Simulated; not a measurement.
# Ru4Tb2, r2SCAN: a self-consistent calculation at fixed positions

Program: an electronic-structure code (development build), plane waves with its own PAW datasets. The cell is a known structure type with other elements put in, at an estimated volume. It was generated, and needn't be a real material.

## Input

Lengths are in Å, energies in eV and positions fractional. Keys for the starting density, mixing and convergence are left out.

```yaml
crystal:
  lattice:
    - [0.0, 3.824738, 3.824738]
    - [3.824738, 0.0, 3.824738]
    - [3.824738, 3.824738, 0.0]
  atoms:
    - { symbol: Ru, position: [0.625, 0.625, 0.625] }
    - { symbol: Ru, position: [0.125, 0.625, 0.625] }
    - { symbol: Ru, position: [0.625, 0.625, 0.125] }
    - { symbol: Ru, position: [0.625, 0.125, 0.625] }
    - { symbol: Tb, position: [0.0, 0.0, 0.0] }
    - { symbol: Tb, position: [0.25, 0.25, 0.25] }
kpoints:
  mp_grid: { grid: [4, 4, 4], shift: [0.0, 0.0, 0.0] }
magnetization:
  spin_polarized: false
scf:
  occupations: { method: fermi_dirac }
  lower_state_search: standard
hamiltonian:
  pseudopotentials: { kind: paw }
  xc: r2scan
basis:
  ecutwfc: 500
```

## Result

- Free energy: -43466.6346 eV per cell, -7244.4391 eV per atom (its zero depends on the PAW datasets)
- Energy extrapolated to zero smearing: -43466.4806 eV per cell
- Valence electrons: 102
- k-points at the start of the run: 36 (the crystal's symmetry wasn't imposed)
- Spin: not polarised

Electrons near each atom are the smooth valence density's integral over a sphere (radii in Å: Ru 1.40, Tb 1.40). The spheres may overlap, only waves up to 11 Å⁻¹ are summed, and the values aren't ionic charges.

| Atom | Electrons |
|---|---|
| Ru 1 | 15.15 |
| Ru 2 | 15.15 |
| Ru 3 | 15.15 |
| Ru 4 | 15.15 |
| Tb 5 | 16.86 |
| Tb 6 | 16.86 |

Long-wave Fourier components of the smooth valence density, as the integral over the cell of the density times exp(-iG·r), in electrons:

| h k l | d, Å | Re | Im |
|---|---|---|---|
| 0 0 1 | 4.416 | -3.08 | 3.08 |
| 0 1 0 | 4.416 | -3.08 | 3.08 |
| 1 0 0 | 4.416 | -3.08 | 3.08 |
| 1 1 1 | 4.416 | -3.08 | -3.08 |
| 0 1 -1 | 2.704 | 21.1 | 0.00 |
| 1 0 -1 | 2.704 | 21.1 | 0.00 |
| 1 1 2 | 2.704 | 21.1 | 0.00 |
| 1 -1 0 | 2.704 | 21.1 | 0.00 |
| 1 2 1 | 2.704 | 21.1 | 0.00 |
| 2 1 1 | 2.704 | 21.1 | 0.00 |
| 0 1 2 | 2.306 | 19.2 | 19.2 |
| 0 2 1 | 2.306 | 19.2 | 19.2 |
| 1 0 2 | 2.306 | 19.2 | 19.2 |
| 1 1 -1 | 2.306 | 19.2 | -19.2 |

This state isn't known to be the ground state. Spin polarisation was switched off, and a magnetic state may lie much lower.
